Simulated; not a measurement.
# As7GeS8, PBE: a self-consistent calculation at fixed positions

Program: an electronic-structure code (development build), plane waves with its own PAW datasets. The cell is a crystal's, with a point defect. It was generated, and needn't be a real material.

## Input

Lengths are in Å, energies in eV and positions fractional. Keys for the starting density, mixing and convergence are left out.

```yaml
crystal:
  lattice:
    - [4.862296, 4.563608, 0.008513]
    - [4.863812, -4.565226, 0.020151]
    - [1.851371, 0.010508, -8.38884]
  atoms:
    - { symbol: As, position: [0.772442, 0.174948, 0.936876] }
    - { symbol: Ge, position: [0.806534, 0.203794, 0.547028] }
    - { symbol: As, position: [0.239804, 0.785548, 0.037878] }
    - { symbol: As, position: [0.245453, 0.782315, 0.419601] }
    - { symbol: As, position: [0.424887, 0.26473, 0.858233] }
    - { symbol: As, position: [0.765491, 0.558725, 0.613576] }
    - { symbol: As, position: [0.563184, 0.780887, 0.112555] }
    - { symbol: As, position: [0.260467, 0.441321, 0.38874] }
    - { symbol: S, position: [0.946741, 0.04913, 0.730722] }
    - { symbol: S, position: [0.076769, 0.966386, 0.221271] }
    - { symbol: S, position: [0.442321, 0.597825, 0.74902] }
    - { symbol: S, position: [0.578845, 0.449478, 0.239271] }
    - { symbol: S, position: [0.515422, 0.106387, 0.647234] }
    - { symbol: S, position: [0.896035, 0.525143, 0.845205] }
    - { symbol: S, position: [0.538306, 0.885063, 0.325596] }
    - { symbol: S, position: [0.096725, 0.480614, 0.192735] }
kpoints:
  mp_grid: { grid: [3, 3, 2], shift: [0.5, 0.0, 0.0] }
magnetization:
  spin_polarized: false
scf:
  occupations: { method: fermi_dirac }
  lower_state_search: "off"
hamiltonian:
  pseudopotentials: { kind: paw }
  xc: pbe
basis:
  ecutwfc: 420
```

## Result

- Free energy: -45502.6804 eV per cell, -2843.9175 eV per atom (its zero depends on the PAW datasets)
- Energy extrapolated to zero smearing: -45502.6101 eV per cell
- Valence electrons: 167
- k-points at the start of the run: 10
- Spin: not polarised

Electrons near each atom are the smooth valence density's integral over a sphere (radii in Å: As 1.40, Ge 1.40, S 1.32). The spheres may overlap, only waves up to 11 Å⁻¹ are summed, and the values aren't ionic charges.

| Atom | Electrons |
|---|---|
| As 1 | 14.01 |
| Ge 2 | 13.44 |
| As 3 | 14.12 |
| As 4 | 14.36 |
| As 5 | 14.10 |
| As 6 | 14.08 |
| As 7 | 14.47 |
| As 8 | 14.34 |
| S 9 | 5.56 |
| S 10 | 5.32 |
| S 11 | 5.31 |
| S 12 | 5.30 |
| S 13 | 5.54 |
| S 14 | 5.24 |
| S 15 | 5.70 |
| S 16 | 5.39 |

Long-wave Fourier components of the smooth valence density, as its integral over the cell times exp(-iG·r), in electrons:

| h k l | d, Å | Re | Im |
|---|---|---|---|
| 0 0 1 | 8.394 | -0.28 | 0.12 |
| 0 1 0 | 6.587 | -9.78 | 3.24 |
| 1 0 0 | 6.581 | -18.1 | -0.87 |
| 1 0 1 | 5.600 | -41.0 | 1.02 |
| 0 1 1 | 5.592 | 45.6 | 3.69 |
| 0 1 -1 | 4.850 | -16.3 | 4.32 |
| 1 0 -1 | 4.840 | 19.1 | -2.13 |
| 1 1 0 | 4.752 | 29.4 | -0.80 |
| 1 1 1 | 4.573 | -4.72 | 1.73 |
| 1 -1 0 | 4.564 | -25.5 | 9.73 |
| 0 0 2 | 4.197 | 14.4 | 4.13 |
| 1 -1 1 | 4.014 | 20.2 | 3.75 |
| 1 -1 -1 | 4.006 | -21.9 | -3.39 |
| 1 0 2 | 3.805 | 35.3 | -0.73 |

This state isn't known to be the ground state.
